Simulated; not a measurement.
# Ru6Si6Ce3, r2SCAN: a self-consistent calculation at fixed positions

Program: an electronic-structure code (development build), plane waves with its own PAW datasets. The cell is a slab in vacuum. It was generated, and needn't be a real material.

## Input

Lengths are in Å, energies in eV and positions fractional. Keys for the starting density, mixing and convergence are left out.

```yaml
crystal:
  lattice:
    - [4.220899, 0.0, 0.0]
    - [1.8055, 5.298231, 0.0]
    - [0.0, 0.0, 20.948762]
  atoms:
    - { symbol: Ru, position: [0.101652, 0.753727, 0.155422] }
    - { symbol: Ru, position: [0.881976, 0.064827, 0.342819] }
    - { symbol: Ru, position: [0.658382, 0.415615, 0.509382] }
    - { symbol: Ru, position: [0.700359, 0.575786, 0.08332] }
    - { symbol: Ru, position: [0.522362, 0.932702, 0.252623] }
    - { symbol: Ru, position: [0.271695, 0.236265, 0.43317] }
    - { symbol: Si, position: [0.3324, 0.390426, 0.088325] }
    - { symbol: Si, position: [0.124158, 0.714743, 0.268636] }
    - { symbol: Si, position: [0.820935, 0.995129, 0.450474] }
    - { symbol: Si, position: [0.5174, 0.957462, 0.139752] }
    - { symbol: Si, position: [0.230618, 0.25375, 0.318468] }
    - { symbol: Si, position: [0.11077, 0.544758, 0.504865] }
    - { symbol: Ce, position: [0.947291, 0.041676, 0.014473] }
    - { symbol: Ce, position: [0.76151, 0.358512, 0.199365] }
    - { symbol: Ce, position: [0.566664, 0.655187, 0.381678] }
kpoints:
  mp_grid: { grid: [5, 4, 1], shift: [0.0, 0.5, 0.0] }
magnetization:
  spin_polarized: false
scf:
  occupations: { method: gaussian, width: 0.0266 }
  lower_state_search: standard
hamiltonian:
  pseudopotentials: { kind: paw }
  xc: r2scan
basis:
  ecutwfc: 500
```

## Result

- Free energy: -58951.0655 eV per cell, -3930.0710 eV per atom (its zero depends on the PAW datasets)
- Energy extrapolated to zero smearing: -58951.0620 eV per cell
- Valence electrons: 156
- k-points at the start of the run: 10
- Spin: not polarised

Electrons near each atom are the smooth valence density's integral over a sphere (radii in Å: Ru 1.40, Si 1.40, Ce 1.40). The spheres may overlap, only waves up to 11 Å⁻¹ are summed, and the values aren't ionic charges.

| Atom | Electrons |
|---|---|
| Ru 1 | 15.51 |
| Ru 2 | 15.62 |
| Ru 3 | 15.39 |
| Ru 4 | 15.59 |
| Ru 5 | 15.54 |
| Ru 6 | 15.50 |
| Si 7 | 4.00 |
| Si 8 | 3.84 |
| Si 9 | 3.72 |
| Si 10 | 3.97 |
| Si 11 | 4.16 |
| Si 12 | 4.08 |
| Ce 13 | 9.23 |
| Ce 14 | 9.39 |
| Ce 15 | 9.33 |

Long-wave Fourier components of the smooth valence density, as its integral over the cell times exp(-iG·r), in electrons:

| h k l | d, Å | Re | Im |
|---|---|---|---|
| 0 0 1 | 20.949 | -13.9 | -89.3 |
| 0 0 2 | 10.474 | 10.5 | -2.44 |
| 0 0 3 | 6.983 | -14.4 | -25.0 |
| 0 1 0 | 5.298 | 0.36 | -2.37 |
| 0 0 4 | 5.237 | 2.71 | 0.74 |
| 0 1 1 | 5.136 | 11.1 | 12.7 |
| 0 1 -1 | 5.136 | -5.35 | 36.0 |
| 0 1 2 | 4.728 | -2.32 | 3.34 |
| 0 1 -2 | 4.728 | -43.5 | -38.6 |
| 0 1 3 | 4.221 | 24.6 | 11.5 |
| 0 1 -3 | 4.221 | 31.7 | -16.9 |
| 0 0 5 | 4.190 | -6.11 | -1.92 |
| 1 0 0 | 3.995 | -3.76 | 19.3 |
| 1 0 1 | 3.925 | 19.4 | 5.62 |

This state isn't known to be the ground state.
